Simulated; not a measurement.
# Rh4C8Ce4, r2SCAN: a self-consistent calculation at fixed positions

Program: an electronic-structure code (development build), plane waves with its own PAW datasets. The cell is disordered. It was generated, and needn't be a real material.

## Input

Lengths are in Å, energies in eV and positions fractional. Keys for the starting density, mixing and convergence are left out.

```yaml
crystal:
  lattice:
    - [6.249108, -0.047096, 1.086236]
    - [-0.426347, 6.002627, -0.176769]
    - [0.186694, -0.036439, 6.550783]
  atoms:
    - { symbol: Rh, position: [0.307465, 0.456602, 0.986558] }
    - { symbol: Rh, position: [0.221751, 0.8115, 0.210658] }
    - { symbol: Rh, position: [0.820492, 0.895301, 0.287209] }
    - { symbol: Rh, position: [0.809071, 0.771517, 0.840887] }
    - { symbol: C, position: [0.983917, 0.544799, 0.981792] }
    - { symbol: C, position: [0.161998, 0.962037, 0.625661] }
    - { symbol: C, position: [0.417832, 0.028658, 0.383925] }
    - { symbol: C, position: [0.141728, 0.798924, 0.881474] }
    - { symbol: C, position: [0.224945, 0.146382, 0.827189] }
    - { symbol: C, position: [0.886632, 0.082223, 0.99609] }
    - { symbol: C, position: [0.062761, 0.607954, 0.63493] }
    - { symbol: C, position: [0.561675, 0.894174, 0.086845] }
    - { symbol: Ce, position: [0.464065, 0.70511, 0.603332] }
    - { symbol: Ce, position: [0.10705, 0.270516, 0.391958] }
    - { symbol: Ce, position: [0.66266, 0.358789, 0.226591] }
    - { symbol: Ce, position: [0.648936, 0.208073, 0.733957] }
kpoints:
  mp_grid: { grid: [3, 3, 3], shift: [0.0, 0.0, 0.0] }
magnetization:
  spin_polarized: false
scf:
  occupations: { method: gaussian, width: 0.0316 }
  lower_state_search: standard
hamiltonian:
  pseudopotentials: { kind: paw }
  xc: r2scan
basis:
  ecutwfc: 500
```

## Result

- Free energy: -54013.6259 eV per cell, -3375.8516 eV per atom (its zero depends on the PAW datasets)
- Energy extrapolated to zero smearing: -54013.6205 eV per cell
- Valence electrons: 148
- k-points at the start of the run: 14
- Spin: not polarised

Electrons near each atom are the smooth valence density's integral over a sphere (radii in Å: Rh 1.40, C 1.06, Ce 1.40). The spheres may overlap, only waves up to 11 Å⁻¹ are summed, and the values aren't ionic charges.

| Atom | Electrons |
|---|---|
| Rh 1 | 16.40 |
| Rh 2 | 16.34 |
| Rh 3 | 16.30 |
| Rh 4 | 16.58 |
| C 5 | 3.54 |
| C 6 | 3.53 |
| C 7 | 3.57 |
| C 8 | 3.60 |
| C 9 | 3.44 |
| C 10 | 3.47 |
| C 11 | 3.44 |
| C 12 | 3.44 |
| Ce 13 | 9.54 |
| Ce 14 | 9.44 |
| Ce 15 | 9.47 |
| Ce 16 | 9.40 |

Long-wave Fourier components of the smooth valence density, as its integral over the cell times exp(-iG·r), in electrons:

| h k l | d, Å | Re | Im |
|---|---|---|---|
| 0 0 1 | 6.421 | 16.0 | -8.76 |
| 1 0 0 | 6.198 | 4.71 | -2.05 |
| 0 1 0 | 5.999 | 7.70 | 21.9 |
| 1 0 1 | 4.976 | -3.98 | -7.24 |
| 1 -1 0 | 4.485 | 9.96 | 5.51 |
| 0 1 -1 | 4.430 | -11.8 | 15.2 |
| 0 1 1 | 4.338 | -10.6 | -5.08 |
| 1 1 0 | 4.154 | 5.02 | 22.1 |
| 1 0 -1 | 4.076 | 6.91 | 0.92 |
| 1 -1 1 | 3.985 | 8.18 | 6.93 |
| 1 1 1 | 3.692 | -1.60 | 6.97 |
| 1 -1 -1 | 3.431 | 4.28 | -5.04 |
| 1 1 -1 | 3.315 | 2.18 | 29.7 |
| 0 0 2 | 3.210 | -15.9 | 10.0 |

This state isn't known to be the ground state.
